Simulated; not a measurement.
# ScDy, PBE: a self-consistent calculation at fixed positions

Program: an electronic-structure code (development build), plane waves with its own PAW datasets. The cell is a known structure type with other elements put in, then strained and with its atoms displaced. It was generated, and needn't be a real material.

## Input

Lengths are in Å, energies in eV and positions fractional. Keys for the starting density, mixing and convergence are left out.

```yaml
crystal:
  lattice:
    - [3.406659, 0.072228, -0.017247]
    - [0.072228, 3.346728, -0.044181]
    - [-0.017247, -0.044181, 3.444041]
  atoms:
    - { symbol: Sc, position: [0.482534, 0.4769, 0.455243] }
    - { symbol: Dy, position: [0.974952, 0.956109, 0.034529] }
kpoints:
  mp_grid: { grid: [5, 5, 5], shift: [0.0, 0.5, 0.0] }
magnetization:
  spin_polarized: false
scf:
  occupations: { method: fermi_dirac }
  lower_state_search: "off"
hamiltonian:
  pseudopotentials: { kind: paw }
  xc: pbe
basis:
  ecutwfc: 420
```

## Result

- Free energy: -12736.5440 eV per cell, -6368.2720 eV per atom (its zero depends on the PAW datasets)
- Energy extrapolated to zero smearing: -12736.2315 eV per cell
- Valence electrons: 31
- k-points at the start of the run: 63
- Spin: not polarised

Electrons near each atom are the smooth valence density's integral over a sphere (radii in Å: Sc 1.40, Dy 1.40). The spheres may overlap, only waves up to 11 Å⁻¹ are summed, and the values aren't ionic charges.

| Atom | Electrons |
|---|---|
| Sc 1 | 9.93 |
| Dy 2 | 18.33 |

Long-wave Fourier components of the smooth valence density, as its integral over the cell times exp(-iG·r), in electrons:

| h k l | d, Å | Re | Im |
|---|---|---|---|
| 0 0 1 | 3.443 | 6.73 | -4.97 |
| 1 0 0 | 3.404 | 6.62 | 1.39 |
| 0 1 0 | 3.344 | 6.25 | 2.71 |
| 1 1 0 | 2.438 | 14.7 | 5.79 |
| 1 0 -1 | 2.432 | 15.0 | 3.03 |
| 0 1 -1 | 2.430 | 14.5 | 4.35 |
| 1 0 1 | 2.410 | 15.3 | 1.30 |
| 0 1 1 | 2.368 | 14.9 | 2.67 |
| 1 -1 0 | 2.336 | 15.1 | -1.39 |
| 1 1 -1 | 2.014 | 2.82 | 5.40 |
| 1 1 1 | 1.966 | 4.85 | -0.23 |
| 1 -1 1 | 1.944 | 4.08 | -3.70 |
| 1 -1 -1 | 1.923 | 4.52 | 2.00 |
| 0 0 2 | 1.722 | 9.14 | -1.26 |

This state isn't known to be the ground state.
